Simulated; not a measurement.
# S8Mo6Sm, PBEsol: a self-consistent calculation at fixed positions

Program: an electronic-structure code (development build), plane waves with its own PAW datasets. The cell is a known structure type with other elements put in, at an estimated volume. It was generated, and needn't be a real material.

## Input

Lengths are in Å, energies in eV and positions fractional. Keys for the starting density, mixing and convergence are left out.

```yaml
crystal:
  lattice:
    - [6.572657, 0.0, 0.0]
    - [0.071805, 6.572263, 0.0]
    - [0.071805, 0.071027, 6.571879]
  atoms:
    - { symbol: S, position: [0.2397, 0.2397, 0.2397] }
    - { symbol: S, position: [0.7603, 0.7603, 0.7603] }
    - { symbol: S, position: [0.3772, 0.1266, 0.7468] }
    - { symbol: S, position: [0.7468, 0.3772, 0.1266] }
    - { symbol: S, position: [0.1266, 0.7468, 0.3772] }
    - { symbol: S, position: [0.6228, 0.8734, 0.2532] }
    - { symbol: S, position: [0.2532, 0.6228, 0.8734] }
    - { symbol: S, position: [0.8734, 0.2532, 0.6228] }
    - { symbol: Mo, position: [0.225, 0.41815, 0.56046] }
    - { symbol: Mo, position: [0.56046, 0.225, 0.41815] }
    - { symbol: Mo, position: [0.41815, 0.56046, 0.225] }
    - { symbol: Mo, position: [0.775, 0.58185, 0.43954] }
    - { symbol: Mo, position: [0.43954, 0.775, 0.58185] }
    - { symbol: Mo, position: [0.58185, 0.43954, 0.775] }
    - { symbol: Sm, position: [0.0, 0.0, 0.0] }
kpoints:
  mp_grid: { grid: [3, 3, 3], shift: [0.0, 0.0, 0.0] }
magnetization:
  spin_polarized: false
scf:
  occupations: { method: fermi_dirac }
  lower_state_search: "off"
hamiltonian:
  pseudopotentials: { kind: paw }
  xc: pbesol
basis:
  ecutwfc: 420
```

## Result

- Free energy: -44619.2219 eV per cell, -2974.6148 eV per atom (its zero depends on the PAW datasets)
- Energy extrapolated to zero smearing: -44618.7190 eV per cell
- Valence electrons: 148
- k-points at the start of the run: 6
- Spin: not polarised

Electrons near each atom are the smooth valence density's integral over a sphere (radii in Å: S 1.32, Mo 1.40, Sm 1.40). The spheres may overlap, only waves up to 11 Å⁻¹ are summed, and the values aren't ionic charges.

| Atom | Electrons |
|---|---|
| S 1 | 5.53 |
| S 2 | 5.53 |
| S 3 | 5.46 |
| S 4 | 5.46 |
| S 5 | 5.46 |
| S 6 | 5.46 |
| S 7 | 5.46 |
| S 8 | 5.46 |
| Mo 9 | 12.89 |
| Mo 10 | 12.89 |
| Mo 11 | 12.89 |
| Mo 12 | 12.89 |
| Mo 13 | 12.89 |
| Mo 14 | 12.89 |
| Sm 15 | 13.60 |

Long-wave Fourier components of the smooth valence density, as its integral over the cell times exp(-iG·r), in electrons:

| h k l | d, Å | Re | Im |
|---|---|---|---|
| 1 0 0 | 6.572 | -26.2 | 0.00 |
| 0 0 1 | 6.572 | -26.2 | 0.00 |
| 0 1 0 | 6.572 | -26.2 | 0.00 |
| 1 0 1 | 4.672 | 19.6 | 0.00 |
| 0 1 1 | 4.672 | 19.6 | 0.00 |
| 1 1 0 | 4.672 | 19.6 | 0.00 |
| 1 0 -1 | 4.622 | 18.4 | 0.00 |
| 1 -1 0 | 4.622 | 18.4 | 0.00 |
| 0 1 -1 | 4.622 | 18.4 | 0.00 |
| 1 1 1 | 3.836 | 25.0 | 0.00 |
| 1 1 -1 | 3.781 | 15.0 | 0.00 |
| 1 -1 1 | 3.781 | 15.0 | 0.00 |
| 1 -1 -1 | 3.781 | 15.0 | 0.00 |
| 2 0 0 | 3.286 | 2.38 | 0.00 |

This state isn't known to be the ground state.
